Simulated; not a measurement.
# LuFe2O4, a composed functional: a self-consistent calculation at fixed positions

Program: an electronic-structure code (development build), plane waves with its own PAW datasets. The cell is a slab in vacuum. It was generated, and needn't be a real material.

## Input

Lengths are in Å, energies in eV and positions fractional. Keys for the starting density, mixing and convergence are left out.

```yaml
crystal:
  lattice:
    - [3.555247, 0.0, 0.0]
    - [-1.762645, 8.734966, 0.0]
    - [0.0, 0.0, 13.188149]
  atoms:
    - { symbol: Lu, position: [0.250881, 0.979688, 0.117865] }
    - { symbol: Fe, position: [0.563825, 0.61064, 0.158887] }
    - { symbol: Fe, position: [0.934405, 0.337546, 0.065648] }
    - { symbol: O, position: [0.428633, 0.366056, 0.142635] }
    - { symbol: O, position: [0.03927, 0.59993, 0.089643] }
    - { symbol: O, position: [0.667784, 0.84432, 0.183284] }
    - { symbol: O, position: [0.806274, 0.115188, 0.049057] }
kpoints:
  mp_grid: { grid: [5, 2, 1], shift: [0.0, 0.0, 0.0] }
magnetization:
  spin_polarized: false
scf:
  occupations: { method: fermi_dirac }
  lower_state_search: "off"
hamiltonian:
  pseudopotentials: { kind: paw }
  xc: { exchange: { rpbe: 0.22, rpw86: 0.78 }, correlation: pbe }
basis:
  ecutwfc: 420
```

## Result

- Free energy: -26079.0120 eV per cell, -3725.5731 eV per atom (its zero depends on the PAW datasets)
- Energy extrapolated to zero smearing: -26078.7636 eV per cell
- Valence electrons: 81
- k-points at the start of the run: 6
- Spin: not polarised

Electrons near each atom are the smooth valence density's integral over a sphere (radii in Å: Lu 1.40, Fe 1.40, O 0.95). The spheres may overlap, only waves up to 11 Å⁻¹ are summed, and the values aren't ionic charges.

| Atom | Electrons |
|---|---|
| Lu 1 | 22.70 |
| Fe 2 | 15.46 |
| Fe 3 | 15.41 |
| O 4 | 5.49 |
| O 5 | 5.50 |
| O 6 | 5.59 |
| O 7 | 5.61 |

Long-wave Fourier components of the smooth valence density, as its integral over the cell times exp(-iG·r), in electrons:

| h k l | d, Å | Re | Im |
|---|---|---|---|
| 0 0 1 | 13.188 | 57.5 | -50.8 |
| 0 1 0 | 8.735 | 2.63 | -0.16 |
| 0 1 1 | 7.282 | 9.14 | -7.20 |
| 0 1 -1 | 7.282 | -4.10 | -4.53 |
| 0 0 2 | 6.594 | 7.94 | -64.8 |
| 0 1 2 | 5.263 | 3.92 | -18.5 |
| 0 1 -2 | 5.263 | -0.74 | -12.3 |
| 0 0 3 | 4.396 | -28.4 | -40.9 |
| 0 2 0 | 4.367 | 15.5 | 3.74 |
| 0 2 1 | 4.146 | 12.6 | -8.00 |
| 0 2 -1 | 4.146 | 9.03 | 14.4 |
| 0 1 3 | 3.927 | -11.0 | -20.6 |
| 0 1 -3 | 3.927 | 8.78 | -12.0 |
| 0 2 2 | 3.641 | 2.52 | -13.6 |

This state isn't known to be the ground state.
